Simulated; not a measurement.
# CuO2Ca2Cl2, PBE: a self-consistent calculation at fixed positions

Program: an electronic-structure code (development build), plane waves with its own PAW datasets. The cell is a known structure type with other elements put in, then strained and with its atoms displaced. It was generated, and needn't be a real material.

## Input

Lengths are in Å, energies in eV and positions fractional. Keys for the starting density, mixing and convergence are left out.

```yaml
crystal:
  lattice:
    - [0.016111, 3.846265, 0.069055]
    - [3.790222, 0.016111, -0.018023]
    - [1.943315, 1.777359, -8.405841]
  atoms:
    - { symbol: Cu, position: [0.996601, 0.987496, 0.002726] }
    - { symbol: O, position: [0.491322, 0.010283, 0.9911] }
    - { symbol: O, position: [0.975315, 0.498911, 0.00911] }
    - { symbol: Ca, position: [0.426923, 0.386991, 0.179743] }
    - { symbol: Ca, position: [0.581475, 0.626879, 0.820473] }
    - { symbol: Cl, position: [0.195817, 0.147157, 0.662291] }
    - { symbol: Cl, position: [0.827918, 0.83737, 0.343983] }
kpoints:
  mp_grid: { grid: [5, 5, 2], shift: [0.5, 0.0, 0.0] }
magnetization:
  spin_polarized: false
scf:
  occupations: { method: fermi_dirac }
  lower_state_search: "off"
hamiltonian:
  pseudopotentials: { kind: paw }
  xc: pbe
basis:
  ecutwfc: 420
```

## Result

- Free energy: -13561.8148 eV per cell, -1937.4021 eV per atom (its zero depends on the PAW datasets)
- Energy extrapolated to zero smearing: -13561.8024 eV per cell
- Valence electrons: 65
- k-points at the start of the run: 26
- Spin: not polarised

Electrons near each atom are the smooth valence density's integral over a sphere (radii in Å: Cu 1.40, O 0.95, Ca 1.40, Cl 1.28). The spheres may overlap, only waves up to 11 Å⁻¹ are summed, and the values aren't ionic charges.

| Atom | Electrons |
|---|---|
| Cu 1 | 19.45 |
| O 2 | 5.72 |
| O 3 | 5.73 |
| Ca 4 | 8.51 |
| Ca 5 | 8.53 |
| Cl 6 | 6.23 |
| Cl 7 | 6.21 |

Long-wave Fourier components of the smooth valence density, as its integral over the cell times exp(-iG·r), in electrons:

| h k l | d, Å | Re | Im |
|---|---|---|---|
| 0 0 1 | 8.427 | 30.6 | -0.18 |
| 0 0 2 | 4.213 | 13.7 | -0.39 |
| 1 0 0 | 3.778 | 7.70 | 0.89 |
| 1 0 1 | 3.719 | 10.2 | -0.20 |
| 0 1 1 | 3.705 | 7.02 | 1.84 |
| 0 1 0 | 3.690 | 11.2 | 1.53 |
| 1 0 -1 | 3.228 | 7.46 | 2.03 |
| 0 1 2 | 3.156 | 6.37 | 1.35 |
| 0 1 -1 | 3.128 | 10.6 | -0.13 |
| 1 0 2 | 3.120 | 9.56 | 0.02 |
| 0 0 3 | 2.809 | 18.3 | -1.09 |
| 1 1 1 | 2.711 | 21.5 | -0.49 |
| 1 -1 0 | 2.687 | 21.0 | -2.46 |
| 1 1 0 | 2.595 | 5.71 | 0.56 |

This state isn't known to be the ground state.
